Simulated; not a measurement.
# Ir2YbMg2, a composed functional: a self-consistent calculation at fixed positions

Program: an electronic-structure code (development build), plane waves with its own PAW datasets. The cell is a known structure type with other elements put in, then strained and with its atoms displaced. It was generated, and needn't be a real material.

## Input

Lengths are in Å, energies in eV and positions fractional. Keys for the starting density, mixing and convergence are left out.

```yaml
crystal:
  lattice:
    - [4.288232, -0.029712, -0.04341]
    - [-2.169848, 3.671054, 0.086444]
    - [-0.070389, 0.121215, 6.761606]
  atoms:
    - { symbol: Ir, position: [0.67019, 0.310414, 0.294018] }
    - { symbol: Ir, position: [0.342458, 0.641087, 0.756816] }
    - { symbol: Yb, position: [0.976624, 0.997616, 0.998249] }
    - { symbol: Mg, position: [0.75947, 0.341611, 0.606714] }
    - { symbol: Mg, position: [0.3751, 0.643232, 0.375663] }
kpoints:
  mp_grid: { grid: [5, 5, 3], shift: [0.0, 0.0, 0.5] }
magnetization:
  spin_polarized: false
scf:
  occupations: { method: gaussian, width: 0.1926 }
  lower_state_search: "off"
hamiltonian:
  pseudopotentials: { kind: paw }
  xc: { exchange: rpw86, correlation: lda }
basis:
  ecutwfc: 420
```

## Result

- Free energy: -42042.6373 eV per cell, -8408.5275 eV per atom (its zero depends on the PAW datasets)
- Energy extrapolated to zero smearing: -42042.5905 eV per cell
- Valence electrons: 78
- k-points at the start of the run: 38
- Spin: not polarised

Electrons near each atom are the smooth valence density's integral over a sphere (radii in Å: Ir 1.40, Yb 1.40, Mg 1.40). The spheres may overlap, only waves up to 11 Å⁻¹ are summed, and the values aren't ionic charges.

| Atom | Electrons |
|---|---|
| Ir 1 | 16.25 |
| Ir 2 | 16.09 |
| Yb 3 | 22.06 |
| Mg 4 | 9.85 |
| Mg 5 | 9.47 |

Long-wave Fourier components of the smooth valence density, as its integral over the cell times exp(-iG·r), in electrons:

| h k l | d, Å | Re | Im |
|---|---|---|---|
| 0 0 1 | 6.757 | 4.64 | 0.05 |
| 1 -1 0 | 3.720 | -0.79 | 8.47 |
| 1 0 0 | 3.676 | 0.75 | 5.42 |
| 0 1 0 | 3.654 | -2.80 | -2.03 |
| 0 0 2 | 3.379 | -1.34 | 7.52 |
| 1 -1 -1 | 3.309 | 35.9 | 2.49 |
| 0 1 1 | 3.263 | 14.2 | 2.09 |
| 1 0 1 | 3.230 | 31.4 | 0.69 |
| 1 0 -1 | 3.229 | 11.6 | -5.76 |
| 1 -1 1 | 3.211 | 13.5 | 2.80 |
| 0 1 -1 | 3.168 | 33.9 | 6.06 |
| 1 -1 -2 | 2.546 | 27.3 | -3.34 |
| 0 1 2 | 2.526 | 14.7 | -3.22 |
| 1 0 2 | 2.488 | 29.8 | -2.84 |

This state isn't known to be the ground state.
